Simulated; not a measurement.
# B16Os12Sc4, PBEsol: a self-consistent calculation at fixed positions

Program: an electronic-structure code (development build), plane waves with its own PAW datasets. The cell is a slab in vacuum. It was generated, and needn't be a real material.

## Input

Lengths are in Å, energies in eV and positions fractional. Keys for the starting density, mixing and convergence are left out.

```yaml
crystal:
  lattice:
    - [11.366912, 0.0, 0.0]
    - [0.366057, 2.886316, 0.0]
    - [0.0, 0.0, 26.00749409]
  atoms:
    - { symbol: B, position: [0.908833, 0.916077, 0.42607629] }
    - { symbol: B, position: [0.171402, 0.200009, 0.61348664] }
    - { symbol: B, position: [0.44103, 0.674982, 0.43687629] }
    - { symbol: B, position: [0.715482, 0.883084, 0.62783541] }
    - { symbol: Os, position: [0.626588, 0.472039, 0.46916505] }
    - { symbol: Os, position: [0.87029, 0.941883, 0.65831285] }
    - { symbol: Os, position: [0.936234, 0.866509, 0.34234358] }
    - { symbol: Os, position: [0.194066, 0.219578, 0.53421048] }
    - { symbol: Os, position: [0.725535, 0.898276, 0.38423923] }
    - { symbol: Os, position: [0.000359, 0.374129, 0.58430252] }
    - { symbol: Os, position: [0.139463, 0.307468, 0.33473484] }
    - { symbol: Os, position: [0.39842, 0.657637, 0.51569134] }
    - { symbol: B, position: [0.778986, 0.410513, 0.32682887] }
    - { symbol: B, position: [0.045371, 0.803424, 0.53717755] }
    - { symbol: B, position: [0.284384, 0.720746, 0.33384404] }
    - { symbol: B, position: [0.544791, 0.041549, 0.53263184] }
    - { symbol: Sc, position: [0.168486, 0.817906, 0.43712086] }
    - { symbol: Sc, position: [0.40713, 0.08935, 0.62474605] }
    - { symbol: Sc, position: [0.547721, 0.550751, 0.33764926] }
    - { symbol: Sc, position: [0.792462, 0.901936, 0.53310314] }
    - { symbol: B, position: [0.996363, 0.269081, 0.40377316] }
    - { symbol: B, position: [0.27208, 0.73591, 0.58805764] }
    - { symbol: B, position: [0.535214, 0.098026, 0.42651192] }
    - { symbol: B, position: [0.812523, 0.454155, 0.60689692] }
    - { symbol: B, position: [0.326897, 0.215769, 0.4673359] }
    - { symbol: B, position: [0.611356, 0.60714, 0.67317113] }
    - { symbol: B, position: [0.79466, 0.54187, 0.44981795] }
    - { symbol: B, position: [0.08011, 0.817225, 0.64589174] }
    - { symbol: Os, position: [0.982532, 0.423891, 0.47841783] }
    - { symbol: Os, position: [0.247644, 0.71571, 0.66118735] }
    - { symbol: Os, position: [0.362525, 0.15377, 0.38434878] }
    - { symbol: Os, position: [0.631796, 0.549814, 0.57893224] }
kpoints:
  mp_grid: { grid: [2, 6, 1], shift: [0.5, 0.5, 0.0] }
magnetization:
  spin_polarized: false
scf:
  occupations: { method: fermi_dirac, width: 0.0201 }
  lower_state_search: "off"
hamiltonian:
  pseudopotentials: { kind: paw }
  xc: pbesol
efield:
  axis: 3
  dipole_correction: true
basis:
  ecutwfc: 420
```

## Result

- Free energy: -145890.4698 eV per cell, -4559.0772 eV per atom (its zero depends on the PAW datasets)
- Energy extrapolated to zero smearing: -145890.4582 eV per cell
- Valence electrons: 284
- k-points at the start of the run: 6
- Spin: not polarised

Electrons near each atom are the smooth valence density's integral over a sphere (radii in Å: B 1.15, Os 1.40, Sc 1.40). The spheres may overlap, only waves up to 11 Å⁻¹ are summed, and the values aren't ionic charges.

| Atom | Electrons |
|---|---|
| B 1 | 3.53 |
| B 2 | 3.84 |
| B 3 | 3.54 |
| B 4 | 3.76 |
| Os 5 | 15.51 |
| Os 6 | 15.14 |
| Os 7 | 15.04 |
| Os 8 | 15.56 |
| Os 9 | 15.31 |
| Os 10 | 15.76 |
| Os 11 | 14.86 |
| Os 12 | 15.46 |
| B 13 | 2.83 |
| B 14 | 3.88 |
| B 15 | 2.99 |
| B 16 | 3.25 |
| Sc 17 | 9.97 |
| Sc 18 | 10.09 |
| Sc 19 | 9.75 |
| Sc 20 | 10.15 |
| B 21 | 3.47 |
| B 22 | 3.66 |
| B 23 | 3.49 |
| B 24 | 3.69 |
| B 25 | 3.38 |
| B 26 | 2.21 |
| B 27 | 3.30 |
| B 28 | 3.16 |
| Os 29 | 15.66 |
| Os 30 | 15.69 |
| Os 31 | 15.46 |
| Os 32 | 15.62 |

Long-wave Fourier components of the smooth valence density, as its integral over the cell times exp(-iG·r), in electrons:

| h k l | d, Å | Re | Im |
|---|---|---|---|
| 0 0 1 | 26.008 | -219 | -7.92 |
| 0 0 2 | 13.004 | 77.2 | 5.02 |
| 1 0 0 | 11.277 | 15.0 | -5.86 |
| 1 0 1 | 10.346 | -4.65 | 4.32 |
| 1 0 -1 | 10.346 | -10.2 | 2.05 |
| 0 0 3 | 8.669 | 34.0 | 7.60 |
| 1 0 2 | 8.519 | -11.0 | -2.71 |
| 1 0 -2 | 8.519 | -2.93 | 5.98 |
| 1 0 3 | 6.873 | 16.0 | 5.06 |
| 1 0 -3 | 6.873 | 9.90 | -10.2 |
| 0 0 4 | 6.502 | -51.6 | -18.4 |
| 2 0 0 | 5.638 | -7.42 | -0.68 |
| 1 0 4 | 5.633 | -5.15 | -9.34 |
| 1 0 -4 | 5.633 | -3.97 | 4.14 |

This state isn't known to be the ground state.
